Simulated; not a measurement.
# Sb4Na4F24, r2SCAN: a self-consistent calculation at fixed positions

Program: an electronic-structure code (development build), plane waves with its own PAW datasets. The cell is strained, with displaced atoms. It was generated, and needn't be a real material.

## Input

Lengths are in Å, energies in eV and positions fractional. Keys for the starting density, mixing and convergence are left out.

```yaml
crystal:
  lattice:
    - [-4.134377, -0.048035, 4.108575]
    - [4.155598, -8.172074, 4.225865]
    - [4.232347, 8.152754, 4.110476]
  atoms:
    - { symbol: Sb, position: [0.9958, 0.001306, 0.004582] }
    - { symbol: Sb, position: [0.992912, 0.503984, 0.511835] }
    - { symbol: Sb, position: [0.499705, 0.999902, 0.507453] }
    - { symbol: Sb, position: [0.506375, 0.504902, 0.997404] }
    - { symbol: Na, position: [0.998599, 0.238803, 0.744256] }
    - { symbol: Na, position: [0.002023, 0.750348, 0.252702] }
    - { symbol: Na, position: [0.491226, 0.248165, 0.245459] }
    - { symbol: Na, position: [0.504726, 0.746546, 0.745738] }
    - { symbol: F, position: [0.280686, 0.113847, 0.610562] }
    - { symbol: F, position: [0.274752, 0.610247, 0.108372] }
    - { symbol: F, position: [0.771885, 0.12095, 0.112213] }
    - { symbol: F, position: [0.774182, 0.616066, 0.61587] }
    - { symbol: F, position: [0.993722, 0.385198, 0.61676] }
    - { symbol: F, position: [0.993825, 0.8889, 0.112937] }
    - { symbol: F, position: [0.501387, 0.384936, 0.112467] }
    - { symbol: F, position: [0.504707, 0.893959, 0.610447] }
    - { symbol: F, position: [0.219825, 0.38369, 0.382456] }
    - { symbol: F, position: [0.233252, 0.887003, 0.888833] }
    - { symbol: F, position: [0.727267, 0.380563, 0.878133] }
    - { symbol: F, position: [0.733307, 0.885806, 0.39008] }
    - { symbol: F, position: [0.983575, 0.116185, 0.892751] }
    - { symbol: F, position: [0.995481, 0.625701, 0.387717] }
    - { symbol: F, position: [0.506781, 0.115956, 0.388069] }
    - { symbol: F, position: [0.505764, 0.616218, 0.890372] }
    - { symbol: F, position: [0.236492, 0.103776, 0.112468] }
    - { symbol: F, position: [0.22624, 0.611475, 0.615363] }
    - { symbol: F, position: [0.720227, 0.118292, 0.613514] }
    - { symbol: F, position: [0.731692, 0.615877, 0.11308] }
    - { symbol: F, position: [0.280222, 0.386736, 0.888653] }
    - { symbol: F, position: [0.276551, 0.889886, 0.386442] }
    - { symbol: F, position: [0.764691, 0.381453, 0.387614] }
    - { symbol: F, position: [0.780783, 0.887833, 0.879383] }
kpoints:
  mp_grid: { grid: [3, 2, 2], shift: [0.5, 0.0, 0.5] }
magnetization:
  spin_polarized: false
scf:
  occupations: { method: fermi_dirac }
  lower_state_search: "off"
hamiltonian:
  pseudopotentials: { kind: paw }
  xc: r2scan
basis:
  ecutwfc: 500
```

## Result

- Free energy: -51400.8285 eV per cell, -1606.2759 eV per atom (its zero depends on the PAW datasets)
- Energy extrapolated to zero smearing: -51400.8285 eV per cell
- Valence electrons: 264
- k-points at the start of the run: 6
- Spin: not polarised

Electrons near each atom are the smooth valence density's integral over a sphere (radii in Å: Sb 1.40, Na 1.40, F 0.96). The spheres may overlap, only waves up to 11 Å⁻¹ are summed, and the values aren't ionic charges.

| Atom | Electrons |
|---|---|
| Sb 1 | 14.58 |
| Sb 2 | 14.30 |
| Sb 3 | 15.00 |
| Sb 4 | 14.56 |
| Na 5 | 8.40 |
| Na 6 | 8.43 |
| Na 7 | 8.42 |
| Na 8 | 8.37 |
| F 9 | 6.84 |
| F 10 | 6.80 |
| F 11 | 6.79 |
| F 12 | 6.83 |
| F 13 | 6.81 |
| F 14 | 6.83 |
| F 15 | 6.77 |
| F 16 | 6.92 |
| F 17 | 6.73 |
| F 18 | 6.76 |
| F 19 | 6.76 |
| F 20 | 6.77 |
| F 21 | 6.81 |
| F 22 | 6.73 |
| F 23 | 6.77 |
| F 24 | 6.85 |
| F 25 | 6.80 |
| F 26 | 6.81 |
| F 27 | 6.82 |
| F 28 | 6.79 |
| F 29 | 6.79 |
| F 30 | 6.79 |
| F 31 | 6.74 |
| F 32 | 6.79 |

Long-wave Fourier components of the smooth valence density, as its integral over the cell times exp(-iG·r), in electrons:

| h k l | d, Å | Re | Im |
|---|---|---|---|
| 0 1 0 | 9.592 | 1.61 | -0.23 |
| 0 0 1 | 9.561 | -0.19 | 1.79 |
| 0 1 -1 | 8.162 | -0.88 | 0.95 |
| 0 1 1 | 5.913 | -0.63 | -1.39 |
| 1 0 0 | 5.828 | -1.04 | 3.37 |
| 1 0 -1 | 5.009 | 1.70 | -0.05 |
| 1 1 0 | 4.991 | 0.58 | 1.06 |
| 1 -1 0 | 4.970 | -0.15 | -2.04 |
| 0 2 -1 | 4.949 | 0.25 | -2.44 |
| 1 0 1 | 4.944 | -2.17 | -0.88 |
| 0 1 -2 | 4.937 | 2.07 | 0.67 |
| 0 2 0 | 4.796 | 34.8 | -2.99 |
| 0 0 2 | 4.781 | 37.4 | -3.84 |
| 1 1 -1 | 4.780 | 38.0 | 0.32 |

This state isn't known to be the ground state.
